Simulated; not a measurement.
# B8Os6Tb2, PBE: a self-consistent calculation at fixed positions

Program: an electronic-structure code (development build), plane waves with its own PAW datasets. The cell is a known structure type with other elements put in, then strained and with its atoms displaced. It was generated, and needn't be a real material.

## Input

Lengths are in Å, energies in eV and positions fractional. Keys for the starting density, mixing and convergence are left out.

```yaml
crystal:
  lattice:
    - [3.063441, 0.022574, -0.00337]
    - [1.486589, -6.178743, 0.0113]
    - [0.011215, 0.021616, -10.242411]
  atoms:
    - { symbol: B, position: [0.638728, 0.707336, 0.746065] }
    - { symbol: B, position: [0.35391, 0.292809, 0.253274] }
    - { symbol: Os, position: [0.206777, 0.597467, 0.389985] }
    - { symbol: Os, position: [0.80955, 0.399242, 0.888561] }
    - { symbol: Os, position: [0.81757, 0.405185, 0.609099] }
    - { symbol: Os, position: [0.209522, 0.590219, 0.115491] }
    - { symbol: B, position: [0.371624, 0.255128, 0.751738] }
    - { symbol: B, position: [0.633537, 0.730471, 0.249206] }
    - { symbol: Tb, position: [0.49568, 0.003917, 0.007328] }
    - { symbol: Tb, position: [0.507558, 0.993453, 0.50733] }
    - { symbol: B, position: [0.153222, 0.699764, 0.887364] }
    - { symbol: B, position: [0.836533, 0.302087, 0.394008] }
    - { symbol: B, position: [0.83607, 0.308446, 0.105498] }
    - { symbol: B, position: [0.156843, 0.682403, 0.604578] }
    - { symbol: Os, position: [0.009008, 0.977459, 0.745027] }
    - { symbol: Os, position: [0.985337, 0.017113, 0.250524] }
kpoints:
  mp_grid: { grid: [6, 3, 2], shift: [0.0, 0.5, 0.5] }
magnetization:
  spin_polarized: false
scf:
  occupations: { method: fermi_dirac }
  lower_state_search: "off"
hamiltonian:
  pseudopotentials: { kind: paw }
  xc: pbe
basis:
  ecutwfc: 420
```

## Result

- Free energy: -89435.5612 eV per cell, -5589.7226 eV per atom (its zero depends on the PAW datasets)
- Energy extrapolated to zero smearing: -89434.7352 eV per cell
- Valence electrons: 158
- k-points at the start of the run: 18
- Spin: not polarised

Electrons near each atom are the smooth valence density's integral over a sphere (radii in Å: B 1.15, Os 1.40, Tb 1.40). The spheres may overlap, only waves up to 11 Å⁻¹ are summed, and the values aren't ionic charges.

| Atom | Electrons |
|---|---|
| B 1 | 2.92 |
| B 2 | 2.90 |
| Os 3 | 14.98 |
| Os 4 | 14.91 |
| Os 5 | 14.97 |
| Os 6 | 14.98 |
| B 7 | 3.02 |
| B 8 | 3.07 |
| Tb 9 | 17.10 |
| Tb 10 | 17.13 |
| B 11 | 2.78 |
| B 12 | 2.85 |
| B 13 | 2.88 |
| B 14 | 2.95 |
| Os 15 | 15.12 |
| Os 16 | 15.05 |

Long-wave Fourier components of the smooth valence density, as its integral over the cell times exp(-iG·r), in electrons:

| h k l | d, Å | Re | Im |
|---|---|---|---|
| 0 0 1 | 10.242 | -1.17 | -0.29 |
| 0 1 0 | 6.189 | 9.84 | 0.11 |
| 0 1 -1 | 5.307 | -10.6 | -2.46 |
| 0 1 1 | 5.288 | 10.7 | -1.33 |
| 0 0 2 | 5.121 | 6.92 | -3.63 |
| 0 1 -2 | 3.954 | -0.63 | 1.64 |
| 0 1 2 | 3.938 | -0.02 | -3.11 |
| 0 0 3 | 3.414 | -0.32 | 0.48 |
| 0 2 0 | 3.095 | 45.8 | 1.00 |
| 0 1 -3 | 2.995 | -13.3 | -0.50 |
| 0 1 3 | 2.984 | 17.0 | -0.98 |
| 1 0 0 | 2.984 | 6.02 | -0.18 |
| 0 2 -1 | 2.966 | 22.6 | -0.02 |
| 1 1 0 | 2.963 | 4.31 | 0.18 |

This state isn't known to be the ground state.
